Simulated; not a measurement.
# Ge6Ta3, PBE: a self-consistent calculation at fixed positions

Program: an electronic-structure code (development build), plane waves with its own PAW datasets. The cell is strained, with displaced atoms. It was generated, and needn't be a real material.

## Input

Lengths are in Å, energies in eV and positions fractional. Keys for the starting density, mixing and convergence are left out.

```yaml
crystal:
  lattice:
    - [2.352934, 3.927557, -0.085903]
    - [-2.506126, 4.016003, 0.000123]
    - [-0.117246, -0.067498, 6.883038]
  atoms:
    - { symbol: Ge, position: [0.123918, 0.229356, 0.536205] }
    - { symbol: Ge, position: [0.77611, 0.327658, 0.837704] }
    - { symbol: Ge, position: [0.670537, 0.187882, 0.159207] }
    - { symbol: Ge, position: [0.830826, 0.850136, 0.456032] }
    - { symbol: Ge, position: [0.104074, 0.708615, 0.823173] }
    - { symbol: Ge, position: [0.299286, 0.791742, 0.16995] }
    - { symbol: Ta, position: [0.463984, 0.524659, 0.491367] }
    - { symbol: Ta, position: [0.516925, 0.964576, 0.818669] }
    - { symbol: Ta, position: [0.986048, 0.496415, 0.159482] }
kpoints:
  mp_grid: { grid: [5, 4, 3], shift: [0.0, 0.0, 0.5] }
magnetization:
  spin_polarized: false
scf:
  occupations: { method: fermi_dirac }
  lower_state_search: "off"
hamiltonian:
  pseudopotentials: { kind: paw }
  xc: pbe
basis:
  ecutwfc: 420
```

## Result

- Free energy: -55564.7105 eV per cell, -6173.8567 eV per atom (its zero depends on the PAW datasets)
- Energy extrapolated to zero smearing: -55564.6583 eV per cell
- Valence electrons: 123
- k-points at the start of the run: 31
- Spin: not polarised

Electrons near each atom are the smooth valence density's integral over a sphere (radii in Å: Ge 1.40, Ta 1.40). The spheres may overlap, only waves up to 11 Å⁻¹ are summed, and the values aren't ionic charges.

| Atom | Electrons |
|---|---|
| Ge 1 | 13.46 |
| Ge 2 | 13.56 |
| Ge 3 | 13.58 |
| Ge 4 | 13.45 |
| Ge 5 | 13.49 |
| Ge 6 | 13.58 |
| Ta 7 | 11.58 |
| Ta 8 | 11.57 |
| Ta 9 | 11.59 |

Long-wave Fourier components of the smooth valence density, as its integral over the cell times exp(-iG·r), in electrons:

| h k l | d, Å | Re | Im |
|---|---|---|---|
| 0 0 1 | 6.879 | 0.21 | -0.09 |
| 0 1 0 | 4.213 | -1.94 | 2.56 |
| 1 0 0 | 4.073 | 6.80 | 5.06 |
| 1 1 0 | 3.969 | 9.45 | 6.01 |
| 0 1 1 | 3.624 | 1.74 | 1.10 |
| 1 0 -1 | 3.569 | -3.00 | 0.65 |
| 0 1 -1 | 3.562 | -3.41 | 0.40 |
| 1 1 -1 | 3.470 | 6.05 | 3.95 |
| 1 0 1 | 3.444 | -3.61 | 6.74 |
| 0 0 2 | 3.439 | -3.31 | -0.10 |
| 1 1 1 | 3.406 | 12.5 | -3.42 |
| 0 1 2 | 2.690 | -9.76 | -4.26 |
| 1 0 -2 | 2.682 | 14.1 | -2.96 |
| 0 1 -2 | 2.640 | 8.35 | -4.85 |

This state isn't known to be the ground state.
